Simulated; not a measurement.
# W4Zr2, LDA: a self-consistent calculation at fixed positions

Program: an electronic-structure code (development build), plane waves with its own PAW datasets. The cell matches entry 4031775 of the Crystallography Open Database, at 0.996 times its volume per atom.

## Input

Lengths are in Å, energies in eV and positions fractional. Keys for the starting density, mixing and convergence are left out.

```yaml
crystal:
  lattice:
    - [0.0, 3.8094111, 3.8094111]
    - [3.8094111, 0.0, 3.8094111]
    - [3.8094111, 3.8094111, 0.0]
  atoms:
    - { symbol: W, position: [0.625, 0.625, 0.625], spin: 1, spin_axis: [0.26498, 0.68001, -0.68365] }
    - { symbol: W, position: [0.125, 0.625, 0.625], spin: 1, spin_axis: [0.13717, -0.99041, -0.01637] }
    - { symbol: W, position: [0.625, 0.625, 0.125], spin: 1, spin_axis: [0.77428, 0.13951, 0.61728] }
    - { symbol: W, position: [0.625, 0.125, 0.625], spin: 1, spin_axis: [-0.98174, 0.14055, 0.12817] }
    - { symbol: Zr, position: [0.0, 0.0, 0.0] }
    - { symbol: Zr, position: [0.25, 0.25, 0.25] }
kpoints:
  mp_grid: { grid: [4, 4, 4], shift: [0.0, 0.0, 0.0] }
magnetization:
  noncollinear: true
  spin_orbit: false
scf:
  occupations: { method: fermi_dirac }
hamiltonian:
  pseudopotentials: { kind: paw }
  xc: lda
basis:
  ecutwfc: 420
```

## Result

- Free energy: -48675.1529 eV per cell, -8112.5255 eV per atom (its zero depends on the PAW datasets)
- Energy extrapolated to zero smearing: -48675.1247 eV per cell
- Valence electrons: 80
- k-points at the start of the run: 36
- Spin: spinor wavefunctions, with every site's spin moment under 0.01 μB

Electrons near each atom are the smooth valence density's integral over a sphere (radii in Å: W 1.40, Zr 1.40). The spheres may overlap, only waves up to 11 Å⁻¹ are summed, and the values aren't ionic charges.

| Atom | Electrons |
|---|---|
| W 1 | 12.69 |
| W 2 | 12.69 |
| W 3 | 12.69 |
| W 4 | 12.69 |
| Zr 5 | 10.00 |
| Zr 6 | 10.00 |

Long-wave Fourier components of the smooth valence density, as its integral over the cell times exp(-iG·r), in electrons:

| h k l | d, Å | Re | Im |
|---|---|---|---|
| 0 1 0 | 4.399 | -6.05 | 6.05 |
| 1 0 0 | 4.399 | -6.05 | 6.05 |
| 0 0 1 | 4.399 | -6.05 | 6.05 |
| 1 1 1 | 4.399 | -6.05 | -6.05 |
| 0 1 -1 | 2.694 | 10.3 | 0.00 |
| 1 0 -1 | 2.694 | 10.3 | 0.00 |
| 1 2 1 | 2.694 | 10.3 | 0.00 |
| 1 -1 0 | 2.694 | 10.3 | 0.00 |
| 2 1 1 | 2.694 | 10.3 | 0.00 |
| 1 1 2 | 2.694 | 10.3 | 0.00 |
| 0 2 1 | 2.297 | 11.1 | 11.1 |
| 1 1 -1 | 2.297 | 11.1 | -11.1 |
| 1 2 0 | 2.297 | 11.1 | 11.1 |
| 1 -1 1 | 2.297 | 11.1 | -11.1 |

This state isn't known to be the ground state.
